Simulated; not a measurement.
# TeSm, a composed functional: a self-consistent calculation at fixed positions

Program: an electronic-structure code (development build), plane waves with its own PAW datasets. The cell matches entry 1541182 of the Crystallography Open Database, at 1.025 times its volume per atom.

## Input

Lengths are in Å, energies in eV and positions fractional. Keys for the starting density, mixing and convergence are left out.

```yaml
crystal:
  lattice:
    - [0.0, 3.32268754, 3.32268754]
    - [3.32268754, 0.0, 3.32268754]
    - [3.32268754, 3.32268754, 0.0]
  atoms:
    - { symbol: Te, position: [0.5, 0.5, 0.5] }
    - { symbol: Sm, position: [0.0, 0.0, 0.0] }
kpoints:
  mp_grid: { grid: [5, 5, 5], shift: [0.0, 0.0, 0.0] }
magnetization:
  spin_polarized: false
scf:
  occupations: { method: fermi_dirac }
  lower_state_search: "off"
hamiltonian:
  pseudopotentials: { kind: paw }
  xc: { exchange: b88, correlation: none }
basis:
  ecutwfc: 420
```

## Result

- Free energy: -15100.2683 eV per cell, -7550.1342 eV per atom (its zero depends on the PAW datasets)
- Energy extrapolated to zero smearing: -15099.8199 eV per cell
- Valence electrons: 32
- k-points at the start of the run: 10
- Spin: not polarised

Electrons near each atom are the smooth valence density's integral over a sphere (radii in Å: Te 1.40, Sm 1.40). The spheres may overlap, only waves up to 11 Å⁻¹ are summed, and the values aren't ionic charges.

| Atom | Electrons |
|---|---|
| Te 1 | 14.22 |
| Sm 2 | 13.65 |

Long-wave Fourier components of the smooth valence density, as its integral over the cell times exp(-iG·r), in electrons:

| h k l | d, Å | Re | Im |
|---|---|---|---|
| 0 0 1 | 3.837 | -0.79 | 0.00 |
| 0 1 0 | 3.837 | -0.79 | 0.00 |
| 1 0 0 | 3.837 | -0.79 | 0.00 |
| 1 1 1 | 3.837 | -0.79 | 0.00 |
| 0 1 1 | 3.323 | 19.8 | 0.00 |
| 1 0 1 | 3.323 | 19.8 | 0.00 |
| 1 1 0 | 3.323 | 19.8 | 0.00 |
| 0 1 -1 | 2.349 | 13.9 | 0.00 |
| 1 0 -1 | 2.349 | 13.9 | 0.00 |
| 1 1 2 | 2.349 | 13.9 | 0.00 |
| 1 -1 0 | 2.349 | 13.9 | 0.00 |
| 1 2 1 | 2.349 | 13.9 | 0.00 |
| 2 1 1 | 2.349 | 13.9 | 0.00 |
| 0 1 2 | 2.004 | -0.69 | 0.00 |

A later search on this cell and these settings reached a lower state, so the state above isn't the ground state.
